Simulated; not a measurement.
# CoCl2, r2SCAN: a self-consistent calculation at fixed positions

Program: an electronic-structure code (development build), plane waves with its own PAW datasets. The cell matches entry 1011293 of the Crystallography Open Database, at 0.971 times its volume per atom.

## Input

Lengths are in Å, energies in eV and positions fractional. Keys for the starting density, mixing and convergence are left out.

```yaml
crystal:
  lattice:
    - [6.09979374, 0.0, 0.0]
    - [5.09064426, 3.36048134, 0.0]
    - [5.09064426, 1.5287212, 2.99264199]
  atoms:
    - { symbol: Co, position: [0.0, 0.0, 0.0] }
    - { symbol: Cl, position: [0.25, 0.25, 0.25] }
    - { symbol: Cl, position: [0.75, 0.75, 0.75] }
kpoints:
  mp_grid: { grid: [6, 6, 6], shift: [0.0, 0.0, 0.0] }
magnetization:
  spin_polarized: false
scf:
  occupations: { method: gaussian, width: 0.2043 }
  lower_state_search: "off"
hamiltonian:
  pseudopotentials: { kind: paw }
  xc: r2scan
basis:
  ecutwfc: 500
```

## Result

- Free energy: -7299.9749 eV per cell, -2433.3250 eV per atom (its zero depends on the PAW datasets)
- Energy extrapolated to zero smearing: -7299.9050 eV per cell
- Valence electrons: 31
- k-points at the start of the run: 32
- Spin: not polarised

Electrons near each atom are the smooth valence density's integral over a sphere (radii in Å: Co 1.39, Cl 1.28). The spheres may overlap, only waves up to 11 Å⁻¹ are summed, and the values aren't ionic charges.

| Atom | Electrons |
|---|---|
| Co 1 | 16.19 |
| Cl 2 | 6.19 |
| Cl 3 | 6.19 |

Long-wave Fourier components of the smooth valence density, as its integral over the cell times exp(-iG·r), in electrons:

| h k l | d, Å | Re | Im |
|---|---|---|---|
| 1 1 1 | 5.754 | 15.3 | 0.00 |
| 0 1 0 | 2.993 | 12.5 | 0.00 |
| 0 0 1 | 2.993 | 12.5 | 0.00 |
| 1 0 0 | 2.993 | 12.5 | 0.00 |
| 2 2 2 | 2.877 | 5.75 | 0.00 |
| 1 0 1 | 2.866 | 5.74 | 0.00 |
| 1 1 0 | 2.866 | 5.74 | 0.00 |
| 0 1 1 | 2.866 | 5.74 | 0.00 |
| 1 2 1 | 2.485 | 16.2 | 0.00 |
| 1 1 2 | 2.485 | 16.2 | 0.00 |
| 2 1 1 | 2.485 | 16.2 | 0.00 |
| 2 1 2 | 2.281 | 10.6 | 0.00 |
| 2 2 1 | 2.281 | 10.6 | 0.00 |
| 1 2 2 | 2.281 | 10.6 | 0.00 |

This state isn't known to be the ground state.
